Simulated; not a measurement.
# Ru2Ti2, BLYP: a self-consistent calculation at fixed positions

Program: an electronic-structure code (development build), plane waves with its own PAW datasets. The cell is strained, with displaced atoms. It was generated, and needn't be a real material.

## Input

Lengths are in Å, energies in eV and positions fractional. Keys for the starting density, mixing and convergence are left out.

```yaml
crystal:
  lattice:
    - [6.146858, -0.027808, -0.040455]
    - [-0.013904, 3.108864, -0.00427]
    - [-0.020227, -0.00427, 3.099668]
  atoms:
    - { symbol: Ru, position: [0.980932, 0.012469, 0.050383] }
    - { symbol: Ru, position: [0.500036, 0.030948, 0.993085] }
    - { symbol: Ti, position: [0.263332, 0.471585, 0.49126] }
    - { symbol: Ti, position: [0.756334, 0.528149, 0.503395] }
kpoints:
  mp_grid: { grid: [3, 6, 6], shift: [0.0, 0.5, 0.5] }
magnetization:
  spin_polarized: false
scf:
  occupations: { method: fermi_dirac, width: 0.0105 }
  lower_state_search: "off"
hamiltonian:
  pseudopotentials: { kind: paw }
  xc: blyp
basis:
  ecutwfc: 420
```

## Result

- Free energy: -16799.4947 eV per cell, -4199.8737 eV per atom (its zero depends on the PAW datasets)
- Energy extrapolated to zero smearing: -16799.4946 eV per cell
- Valence electrons: 56
- k-points at the start of the run: 54
- Spin: not polarised

Electrons near each atom are the smooth valence density's integral over a sphere (radii in Å: Ru 1.40, Ti 1.40). The spheres may overlap, only waves up to 11 Å⁻¹ are summed, and the values aren't ionic charges.

| Atom | Electrons |
|---|---|
| Ru 1 | 15.34 |
| Ru 2 | 15.36 |
| Ti 3 | 11.15 |
| Ti 4 | 11.29 |

Long-wave Fourier components of the smooth valence density, as its integral over the cell times exp(-iG·r), in electrons:

| h k l | d, Å | Re | Im |
|---|---|---|---|
| 1 0 0 | 6.146 | -0.56 | 1.72 |
| 0 1 0 | 3.109 | 5.00 | -2.76 |
| 0 0 1 | 3.099 | 4.46 | -2.96 |
| 2 0 0 | 3.073 | 4.77 | 4.24 |
| 1 -1 0 | 2.784 | 2.72 | -0.17 |
| 1 0 -1 | 2.782 | -0.02 | 4.15 |
| 1 1 0 | 2.764 | -1.95 | 2.24 |
| 1 0 1 | 2.753 | -0.38 | -2.16 |
| 0 1 -1 | 2.198 | 23.6 | -0.17 |
| 2 0 -1 | 2.197 | 23.0 | 1.73 |
| 2 -1 0 | 2.195 | 23.3 | 2.08 |
| 0 1 1 | 2.192 | 23.2 | -3.38 |
| 2 1 0 | 2.176 | 23.4 | -1.50 |
| 2 0 1 | 2.168 | 23.6 | -1.35 |

This state isn't known to be the ground state.
